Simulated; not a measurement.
# O6Li2Nb2, a composed functional: a self-consistent calculation at fixed positions

Program: an electronic-structure code (development build), plane waves with its own PAW datasets. The cell matches entry 8103744 of the Crystallography Open Database, at 1.035 times its volume per atom.

## Input

Lengths are in Å, energies in eV and positions fractional. Keys for the starting density, mixing and convergence are left out.

```yaml
crystal:
  lattice:
    - [2.59874453, 1.50038412, 4.66938468]
    - [-2.59874453, 1.50038412, 4.66938468]
    - [0.0, -3.00076825, 4.66938468]
  atoms:
    - { symbol: O, position: [0.12973, 0.38053, 0.73973] }
    - { symbol: O, position: [0.73973, 0.12973, 0.38053] }
    - { symbol: O, position: [0.38053, 0.73973, 0.12973] }
    - { symbol: O, position: [0.23973, 0.88053, 0.62973] }
    - { symbol: O, position: [0.88053, 0.62973, 0.23973] }
    - { symbol: O, position: [0.62973, 0.23973, 0.88053] }
    - { symbol: Li, position: [0.3014, 0.3014, 0.3014] }
    - { symbol: Li, position: [0.8014, 0.8014, 0.8014] }
    - { symbol: Nb, position: [0.0198, 0.0198, 0.0198] }
    - { symbol: Nb, position: [0.5198, 0.5198, 0.5198] }
kpoints:
  mp_grid: { grid: [4, 4, 4], shift: [0.0, 0.0, 0.0] }
magnetization:
  spin_polarized: false
scf:
  occupations: { method: gaussian, width: 0.0134 }
  lower_state_search: "off"
hamiltonian:
  pseudopotentials: { kind: paw }
  xc: { exchange: { b88: 0.5, pbe: 0.5 }, correlation: lda }
basis:
  ecutwfc: 420
```

## Result

- Free energy: -13092.9055 eV per cell, -1309.2905 eV per atom (its zero depends on the PAW datasets)
- Energy extrapolated to zero smearing: -13092.9055 eV per cell
- Valence electrons: 68
- k-points at the start of the run: 13
- Spin: not polarised

Electrons near each atom are the smooth valence density's integral over a sphere (radii in Å: O 0.95, Li 1.40, Nb 1.40). The spheres may overlap, only waves up to 11 Å⁻¹ are summed, and the values aren't ionic charges.

| Atom | Electrons |
|---|---|
| O 1 | 5.79 |
| O 2 | 5.79 |
| O 3 | 5.79 |
| O 4 | 5.79 |
| O 5 | 5.79 |
| O 6 | 5.79 |
| Li 7 | 3.13 |
| Li 8 | 3.13 |
| Nb 9 | 11.95 |
| Nb 10 | 11.95 |

Long-wave Fourier components of the smooth valence density, as its integral over the cell times exp(-iG·r), in electrons:

| h k l | d, Å | Re | Im |
|---|---|---|---|
| 1 0 1 | 3.787 | 16.6 | -0.41 |
| 0 1 1 | 3.787 | 16.6 | -0.41 |
| 1 1 0 | 3.787 | 16.6 | -0.41 |
| 1 1 2 | 2.764 | 8.01 | -8.34 |
| 2 1 1 | 2.764 | 8.01 | -8.34 |
| 1 2 1 | 2.764 | 8.01 | -8.34 |
| 1 0 -1 | 2.599 | 3.12 | 0.00 |
| 1 -1 0 | 2.599 | 3.12 | 0.00 |
| 0 1 -1 | 2.599 | 3.12 | 0.00 |
| 2 2 2 | 2.335 | -13.9 | -3.64 |
| 2 0 1 | 2.271 | 17.4 | 0.05 |
| 0 1 2 | 2.271 | 17.4 | 0.05 |
| 1 0 2 | 2.271 | -17.4 | -0.05 |
| 2 1 0 | 2.271 | -17.4 | -0.05 |

This state isn't known to be the ground state.
